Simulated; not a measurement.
# NW, r2SCAN: a self-consistent calculation at fixed positions

Program: an electronic-structure code (development build), plane waves with its own PAW datasets. The cell is a slab in vacuum. It was generated, and needn't be a real material.

## Input

Lengths are in Å, energies in eV and positions fractional. Keys for the starting density, mixing and convergence are left out.

```yaml
crystal:
  lattice:
    - [2.874318, 0.0, 0.0]
    - [-0.271895, 3.023072, 0.0]
    - [0.0, 0.0, 17.09925459]
  atoms:
    - { symbol: "N", position: [0.791924, 0.279632, 0.49709769] }
    - { symbol: W, position: [0.22725, 0.747789, 0.50290231] }
kpoints:
  mp_grid: { grid: [6, 6, 1], shift: [0.5, 0.5, 0.0] }
magnetization:
  spin_polarized: false
scf:
  occupations: { method: fermi_dirac }
  lower_state_search: "off"
hamiltonian:
  pseudopotentials: { kind: paw }
  xc: r2scan
efield:
  axis: 3
  dipole_correction: true
  amplitude: 0.066
basis:
  ecutwfc: 500
```

## Result

- Free energy: -10780.1250 eV per cell, -5390.0625 eV per atom (its zero depends on the PAW datasets)
- Energy extrapolated to zero smearing: -10780.0998 eV per cell
- Valence electrons: 19
- k-points at the start of the run: 18
- Spin: not polarised

Electrons near each atom are the smooth valence density's integral over a sphere (radii in Å: N 1.02, W 1.40). The spheres may overlap, only waves up to 11 Å⁻¹ are summed, and the values aren't ionic charges.

| Atom | Electrons |
|---|---|
| N 1 | 5.15 |
| W 2 | 12.78 |

Long-wave Fourier components of the smooth valence density, as the integral over the cell of the density times exp(-iG·r), in electrons:

| h k l | d, Å | Re | Im |
|---|---|---|---|
| 0 0 1 | 17.099 | -18.6 | 0.16 |
| 0 0 2 | 8.550 | 17.4 | -0.29 |
| 0 0 3 | 5.700 | -15.8 | 0.37 |
| 0 0 4 | 4.275 | 13.8 | -0.41 |
| 0 0 5 | 3.420 | -11.9 | 0.41 |
| 0 1 0 | 3.023 | -0.79 | 4.04 |
| 0 1 1 | 2.977 | 0.58 | -3.94 |
| 0 1 -1 | 2.977 | 0.98 | -3.96 |
| 1 0 0 | 2.863 | 1.93 | -3.64 |
| 0 1 2 | 2.850 | -0.37 | 3.68 |
| 0 1 -2 | 2.850 | -1.12 | 3.73 |
| 0 0 6 | 2.850 | 9.98 | -0.39 |
| 1 0 1 | 2.824 | -1.73 | 3.57 |
| 1 0 -1 | 2.824 | -2.07 | 3.57 |

This state isn't known to be the ground state.
